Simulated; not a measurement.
# HfMn2F6, a composed functional: a self-consistent calculation at fixed positions

Program: an electronic-structure code (development build), plane waves with its own PAW datasets. The cell is a known structure type with other elements put in, at an estimated volume. It was generated, and needn't be a real material.

## Input

Lengths are in Å, energies in eV and positions fractional. Keys for the starting density, mixing and convergence are left out.

```yaml
crystal:
  lattice:
    - [2.51183741, 4.35062665, 0.0]
    - [-2.51183741, 4.35062665, 0.0]
    - [0.0, 0.0, 4.69053361]
  atoms:
    - { symbol: Hf, position: [0.0, 0.0, 0.0] }
    - { symbol: Mn, position: [0.3333, 0.3334, 0.5] }
    - { symbol: Mn, position: [0.6667, 0.6666, 0.5] }
    - { symbol: F, position: [0.0, 0.3278, 0.2554] }
    - { symbol: F, position: [0.6722, 0.0, 0.2554] }
    - { symbol: F, position: [0.3278, 0.6722, 0.2554] }
    - { symbol: F, position: [0.6722, 0.3278, 0.7446] }
    - { symbol: F, position: [0.3278, 0.0, 0.7446] }
    - { symbol: F, position: [0.0, 0.6722, 0.7446] }
kpoints:
  mp_grid: { grid: [4, 4, 4], shift: [0.0, 0.0, 0.0] }
magnetization:
  spin_polarized: false
scf:
  occupations: { method: methfessel_paxton, width: 0.1291 }
  lower_state_search: "off"
hamiltonian:
  pseudopotentials: { kind: paw }
  xc: { exchange: rpw86, correlation: lyp }
basis:
  ecutwfc: 420
```

## Result

- Free energy: -28527.6776 eV per cell, -3169.7420 eV per atom (its zero depends on the PAW datasets)
- Energy extrapolated to zero smearing: -28527.6764 eV per cell
- Valence electrons: 98
- k-points at the start of the run: 24
- Spin: not polarised

Electrons near each atom are the smooth valence density's integral over a sphere (radii in Å: Hf 1.40, Mn 1.40, F 0.96). The spheres may overlap, only waves up to 11 Å⁻¹ are summed, and the values aren't ionic charges.

| Atom | Electrons |
|---|---|
| Hf 1 | 24.43 |
| Mn 2 | 14.87 |
| Mn 3 | 14.87 |
| F 4 | 6.79 |
| F 5 | 6.79 |
| F 6 | 6.79 |
| F 7 | 6.79 |
| F 8 | 6.79 |
| F 9 | 6.79 |

Long-wave Fourier components of the smooth valence density, as its integral over the cell times exp(-iG·r), in electrons:

| h k l | d, Å | Re | Im |
|---|---|---|---|
| 0 0 1 | 4.691 | -5.32 | 0.00 |
| 0 1 0 | 4.351 | 9.11 | 0.00 |
| 1 0 0 | 4.351 | 9.12 | 0.00 |
| 1 1 0 | 4.351 | 9.12 | 0.00 |
| 0 1 1 | 3.190 | 28.8 | 0.00 |
| 0 1 -1 | 3.190 | 28.8 | 0.00 |
| 1 0 1 | 3.190 | 28.8 | 0.00 |
| 1 0 -1 | 3.190 | 28.8 | 0.00 |
| 1 1 1 | 3.190 | 28.8 | 0.00 |
| 1 1 -1 | 3.190 | 28.8 | 0.00 |
| 1 2 0 | 2.512 | 19.4 | 0.00 |
| 1 -1 0 | 2.512 | 19.4 | 0.00 |
| 2 1 0 | 2.512 | 19.4 | 0.00 |
| 0 0 2 | 2.345 | 4.41 | 0.00 |

This state isn't known to be the ground state.
